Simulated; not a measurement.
# Na2Ni2F6, a composed functional: a self-consistent calculation at fixed positions

Program: an electronic-structure code (development build), plane waves with its own PAW datasets. The cell is a known structure type with other elements put in, at an estimated volume. It was generated, and needn't be a real material.

## Input

Lengths are in Å, energies in eV and positions fractional. Keys for the starting density, mixing and convergence are left out.

```yaml
crystal:
  lattice:
    - [3.13229312, 0.0, 0.0]
    - [1.56614656, -5.09548891, 0.0]
    - [0.0, 0.0, -7.4458018]
  atoms:
    - { symbol: Na, position: [0.7457, 0.5086, 0.75] }
    - { symbol: Na, position: [0.2543, 0.4914, 0.25] }
    - { symbol: Ni, position: [0.0, 0.0, 0.0] }
    - { symbol: Ni, position: [0.0, 0.0, 0.5] }
    - { symbol: F, position: [0.0842, 0.8316, 0.75] }
    - { symbol: F, position: [0.9158, 0.1684, 0.25] }
    - { symbol: F, position: [0.6278, 0.7444, 0.0563] }
    - { symbol: F, position: [0.3722, 0.2556, 0.5563] }
    - { symbol: F, position: [0.3722, 0.2556, 0.9437] }
    - { symbol: F, position: [0.6278, 0.7444, 0.4437] }
kpoints:
  mp_grid: { grid: [6, 4, 3], shift: [0.5, 0.0, 0.5] }
magnetization:
  spin_polarized: false
scf:
  occupations: { method: fermi_dirac, width: 0.0163 }
  lower_state_search: "off"
hamiltonian:
  pseudopotentials: { kind: paw }
  xc: { exchange: r2scan, correlation: pbesol }
basis:
  ecutwfc: 500
```

## Result

- Free energy: -19552.3193 eV per cell, -1955.2319 eV per atom (its zero depends on the PAW datasets)
- Energy extrapolated to zero smearing: -19552.3117 eV per cell
- Valence electrons: 96
- k-points at the start of the run: 24
- Spin: not polarised

Electrons near each atom are the smooth valence density's integral over a sphere (radii in Å: Na 1.40, Ni 1.38, F 0.96). The spheres may overlap, only waves up to 11 Å⁻¹ are summed, and the values aren't ionic charges.

| Atom | Electrons |
|---|---|
| Na 1 | 8.31 |
| Na 2 | 8.31 |
| Ni 3 | 17.36 |
| Ni 4 | 17.36 |
| F 5 | 6.75 |
| F 6 | 6.75 |
| F 7 | 6.73 |
| F 8 | 6.73 |
| F 9 | 6.73 |
| F 10 | 6.73 |

Long-wave Fourier components of the smooth valence density, as its integral over the cell times exp(-iG·r), in electrons:

| h k l | d, Å | Re | Im |
|---|---|---|---|
| 0 1 0 | 5.096 | 21.7 | 0.00 |
| 0 1 1 | 4.205 | -3.07 | 0.00 |
| 0 1 -1 | 4.205 | 3.07 | 0.00 |
| 0 0 2 | 3.723 | 21.1 | 0.00 |
| 0 1 2 | 3.006 | 34.2 | 0.00 |
| 0 1 -2 | 3.006 | 34.2 | 0.00 |
| 1 0 0 | 2.994 | 20.6 | 0.00 |
| 1 1 0 | 2.994 | 20.6 | 0.00 |
| 1 0 1 | 2.778 | -2.31 | 0.00 |
| 1 0 -1 | 2.778 | 2.31 | 0.00 |
| 1 1 1 | 2.778 | 2.31 | 0.00 |
| 1 1 -1 | 2.778 | -2.31 | 0.00 |
| 0 2 0 | 2.548 | 12.1 | 0.00 |
| 0 2 1 | 2.410 | -7.26 | 0.00 |

This state isn't known to be the ground state.
